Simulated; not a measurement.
# TlBiSe2, a composed functional: a self-consistent calculation at fixed positions

Program: an electronic-structure code (development build), plane waves with its own PAW datasets. The cell is a known structure type with other elements put in, at an estimated volume. It was generated, and needn't be a real material.

## Input

Lengths are in Å, energies in eV and positions fractional. Keys for the starting density, mixing and convergence are left out.

```yaml
crystal:
  lattice:
    - [2.12208, 3.675545, 0.0]
    - [-2.12208, 3.675545, 0.0]
    - [0.0, -2.450363, 7.539476]
  atoms:
    - { symbol: Tl, position: [0.5, 0.5, 0.5] }
    - { symbol: Bi, position: [0.0, 0.0, 0.0] }
    - { symbol: Se, position: [0.2624, 0.2624, 0.7872] }
    - { symbol: Se, position: [0.7376, 0.7376, 0.2128] }
kpoints:
  mp_grid: { grid: [3, 3, 2], shift: [0, 0, 0] }
magnetization:
  spin_polarized: false
scf:
  occupations: { method: fermi_dirac }
hamiltonian:
  pseudopotentials: { kind: paw }
  xc:
    exchange: hjs_pbesol
    correlation: pbesol
    exx: { coeff: 0.309, omega: 0.194 }
basis:
  ecutwfc: 420
```

## Result

The hybrid ran on the mesh above. Its free energy and density were then corrected to a 5×5×3 mesh, by adding the change that a PBEsol run showed between the two meshes.

- Free energy: -34527.7744 eV per cell, -8631.9436 eV per atom (its zero depends on the PAW datasets)
- Valence electrons: 60
- k-points at the start of the run: 8
- Spin: not polarised

Electrons near each atom are the smooth valence density's integral over a sphere (radii in Å: Tl 1.40, Bi 1.40, Se 1.40). The spheres may overlap, only waves up to 11 Å⁻¹ are summed, and the values aren't ionic charges.

| Atom | Electrons |
|---|---|
| Tl 1 | 11.16 |
| Bi 2 | 12.58 |
| Se 3 | 14.99 |
| Se 4 | 14.99 |

Long-wave Fourier components of the smooth valence density, as its integral over the cell times exp(-iG·r), in electrons:

| h k l | d, Å | Re | Im |
|---|---|---|---|
| 0 0 1 | 7.540 | 8.61 | 0.00 |
| 0 0 2 | 3.770 | -4.07 | 0.00 |
| 0 1 0 | 3.628 | -0.85 | 0.00 |
| 1 1 -1 | 3.628 | -0.85 | 0.00 |
| 1 0 0 | 3.628 | -0.85 | 0.00 |
| 0 1 -1 | 3.496 | -6.57 | 0.00 |
| 1 1 0 | 3.496 | -6.57 | 0.00 |
| 1 0 -1 | 3.496 | -6.57 | 0.00 |
| 0 1 1 | 3.082 | 36.3 | 0.00 |
| 1 0 1 | 3.082 | 36.3 | 0.00 |
| 1 1 -2 | 3.082 | 36.3 | 0.00 |
| 0 1 -2 | 2.853 | -7.13 | 0.00 |
| 1 0 -2 | 2.853 | -7.13 | 0.00 |
| 1 1 1 | 2.853 | -7.14 | 0.00 |

This state isn't known to be the ground state.
